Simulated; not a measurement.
# Tl9La3, revPBE: a self-consistent calculation at fixed positions

Program: an electronic-structure code (development build), plane waves with its own PAW datasets. The cell is a slab in vacuum. It was generated, and needn't be a real material.

## Input

Lengths are in Å, energies in eV and positions fractional. Keys for the starting density, mixing and convergence are left out.

```yaml
crystal:
  lattice:
    - [4.829315, 0.0, 0.0]
    - [0.029368, 4.902365, 0.0]
    - [0.0, 0.0, 23.638979]
  atoms:
    - { symbol: Tl, position: [0.494896, 0.027449, 0.049279] }
    - { symbol: Tl, position: [0.52477, 0.961606, 0.256707] }
    - { symbol: Tl, position: [0.596101, 0.960806, 0.465848] }
    - { symbol: Tl, position: [0.538542, 0.5093, 0.155581] }
    - { symbol: Tl, position: [0.593579, 0.479597, 0.364945] }
    - { symbol: Tl, position: [0.63282, 0.437003, 0.574918] }
    - { symbol: Tl, position: [0.033763, 0.501135, 0.05561] }
    - { symbol: Tl, position: [0.039053, 0.46979, 0.256833] }
    - { symbol: Tl, position: [0.120325, 0.46774, 0.468266] }
    - { symbol: La, position: [0.039402, 0.994485, 0.153911] }
    - { symbol: La, position: [0.0839, 0.981915, 0.361677] }
    - { symbol: La, position: [0.11363, 0.94814, 0.5685] }
kpoints:
  mp_grid: { grid: [4, 4, 1], shift: [0.5, 0.0, 0.0] }
magnetization:
  spin_polarized: false
scf:
  occupations: { method: gaussian, width: 0.175 }
  lower_state_search: "off"
hamiltonian:
  pseudopotentials: { kind: paw }
  xc: revpbe
basis:
  ecutwfc: 420
```

## Result

- Free energy: -121866.1330 eV per cell, -10155.5111 eV per atom (its zero depends on the PAW datasets)
- Energy extrapolated to zero smearing: -121866.0720 eV per cell
- Valence electrons: 150
- k-points at the start of the run: 8
- Spin: not polarised

Electrons near each atom are the smooth valence density's integral over a sphere (radii in Å: Tl 1.40, La 1.40). The spheres may overlap, only waves up to 11 Å⁻¹ are summed, and the values aren't ionic charges.

| Atom | Electrons |
|---|---|
| Tl 1 | 11.23 |
| Tl 2 | 11.31 |
| Tl 3 | 11.30 |
| Tl 4 | 11.32 |
| Tl 5 | 11.30 |
| Tl 6 | 11.29 |
| Tl 7 | 11.26 |
| Tl 8 | 11.30 |
| Tl 9 | 11.30 |
| La 10 | 8.23 |
| La 11 | 8.20 |
| La 12 | 8.17 |

Long-wave Fourier components of the smooth valence density, as its integral over the cell times exp(-iG·r), in electrons:

| h k l | d, Å | Re | Im |
|---|---|---|---|
| 0 0 1 | 23.639 | -25.3 | -66.4 |
| 0 0 2 | 11.819 | 20.0 | -19.4 |
| 0 0 3 | 7.880 | -10.5 | -5.33 |
| 0 0 4 | 5.910 | 4.89 | -19.5 |
| 0 1 0 | 4.902 | -8.58 | -1.97 |
| 1 0 0 | 4.829 | -7.72 | 1.00 |
| 0 1 1 | 4.800 | 4.04 | 3.52 |
| 0 1 -1 | 4.800 | 1.43 | -3.11 |
| 1 0 1 | 4.731 | 0.43 | -1.27 |
| 1 0 -1 | 4.731 | 3.15 | -7.66 |
| 0 0 5 | 4.728 | 4.59 | -10.7 |
| 0 1 2 | 4.528 | -0.87 | 0.73 |
| 0 1 -2 | 4.528 | 1.90 | -5.62 |
| 1 0 2 | 4.471 | -0.31 | -0.26 |

This state isn't known to be the ground state.
